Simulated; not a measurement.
# MgC23, r2SCAN: a self-consistent calculation at fixed positions

Program: an electronic-structure code (development build), plane waves with its own PAW datasets. The cell is a crystal's, with a point defect. It was generated, and needn't be a real material.

## Input

Lengths are in Å, energies in eV and positions fractional. Keys for the starting density, mixing and convergence are left out.

```yaml
crystal:
  lattice:
    - [0.0, 3.54216872, 3.54216872]
    - [3.54216872, 0.0, 3.54216872]
    - [5.31325307, 5.31325307, 0.0]
  atoms:
    - { symbol: Mg, position: [0.0, 0.0, 0.0] }
    - { symbol: C, position: [0.0, 0.0, 0.333333333] }
    - { symbol: C, position: [0.0, 0.0, 0.666666667] }
    - { symbol: C, position: [0.0, 0.5, 0.0] }
    - { symbol: C, position: [0.0, 0.5, 0.333333333] }
    - { symbol: C, position: [0.0, 0.5, 0.666666667] }
    - { symbol: C, position: [0.5, 0.0, 0.0] }
    - { symbol: C, position: [0.5, 0.0, 0.333333333] }
    - { symbol: C, position: [0.5, 0.0, 0.666666667] }
    - { symbol: C, position: [0.5, 0.5, 0.0] }
    - { symbol: C, position: [0.5, 0.5, 0.333333333] }
    - { symbol: C, position: [0.5, 0.5, 0.666666667] }
    - { symbol: C, position: [0.130372594, 0.130372594, 0.086915062], spin: 0.5 }
    - { symbol: C, position: [0.125, 0.125, 0.416666667] }
    - { symbol: C, position: [0.130372594, 0.130372594, 0.739254813], spin: 0.5 }
    - { symbol: C, position: [0.130372594, 0.608882219, 0.086915062], spin: 0.5 }
    - { symbol: C, position: [0.125, 0.625, 0.416666667] }
    - { symbol: C, position: [0.125, 0.625, 0.75] }
    - { symbol: C, position: [0.608882219, 0.130372594, 0.086915062], spin: 0.5 }
    - { symbol: C, position: [0.625, 0.125, 0.416666667] }
    - { symbol: C, position: [0.625, 0.125, 0.75] }
    - { symbol: C, position: [0.625, 0.625, 0.083333333] }
    - { symbol: C, position: [0.625, 0.625, 0.416666667] }
    - { symbol: C, position: [0.625, 0.625, 0.75] }
kpoints:
  mp_grid: { grid: [5, 5, 3], shift: [0.5, 0.5, 0.5] }
magnetization:
  spin_polarized: true
scf:
  occupations: { method: fermi_dirac, width: 0.021 }
hamiltonian:
  pseudopotentials: { kind: paw }
  xc: r2scan
basis:
  ecutwfc: 500
```

## Result

- Free energy: -7694.9685 eV per cell, -320.6237 eV per atom (its zero depends on the PAW datasets)
- Energy extrapolated to zero smearing: -7694.9671 eV per cell
- Valence electrons: 102
- k-points at the start of the run: 24
- Spin: collinear
- Total spin moment of the cell: about 1.9 μB

Electrons near each atom are the smooth valence density's integral over a sphere (radii in Å: Mg 1.40, C 1.06). The spheres may overlap, only waves up to 11 Å⁻¹ are summed, and the values aren't ionic charges. The spin moments are the program's own, from other spheres that don't overlap.

| Atom | Electrons | Spin moment, μB |
|---|---|---|
| Mg 1 | 13.30 | 0.07 |
| C 2 | 4.80 | 0.01 |
| C 3 | 4.80 | 0.00 |
| C 4 | 4.82 | 0.01 |
| C 5 | 4.80 | 0.00 |
| C 6 | 4.80 | 0.00 |
| C 7 | 4.82 | 0.01 |
| C 8 | 4.80 | 0.00 |
| C 9 | 4.80 | 0.00 |
| C 10 | 4.81 | 0.01 |
| C 11 | 4.78 | 0.00 |
| C 12 | 4.78 | 0.00 |
| C 13 | 4.87 | 0.25 |
| C 14 | 4.77 | 0.07 |
| C 15 | 4.90 | 0.17 |
| C 16 | 4.88 | 0.23 |
| C 17 | 4.78 | 0.03 |
| C 18 | 4.78 | 0.01 |
| C 19 | 4.88 | 0.23 |
| C 20 | 4.78 | 0.03 |
| C 21 | 4.78 | 0.01 |
| C 22 | 4.78 | 0.02 |
| C 23 | 4.78 | 0.01 |
| C 24 | 4.79 | 0.01 |

Long-wave Fourier components of the smooth valence density, as its integral over the cell times exp(-iG·r), in electrons:

| h k l | d, Å | Re | Im |
|---|---|---|---|
| 0 0 1 | 6.135 | 5.34 | -0.20 |
| 1 1 1 | 4.338 | 4.99 | 0.33 |
| 1 0 0 | 4.090 | 5.01 | -0.54 |
| 0 1 0 | 4.090 | 5.01 | -0.54 |
| 1 0 1 | 4.090 | 4.75 | -0.08 |
| 0 1 1 | 4.090 | 4.75 | -0.08 |
| 1 1 0 | 3.542 | 4.45 | -0.02 |
| 1 1 2 | 3.542 | 4.86 | 0.50 |
| 0 0 2 | 3.068 | 4.76 | -0.65 |
| 1 0 -1 | 2.976 | 4.78 | -0.24 |
| 0 1 -1 | 2.976 | 4.78 | -0.24 |
| 1 0 2 | 2.976 | 4.29 | -0.03 |
| 0 1 2 | 2.976 | 4.29 | -0.03 |
| 1 -1 0 | 2.505 | 4.86 | 0.00 |

This state isn't known to be the ground state.
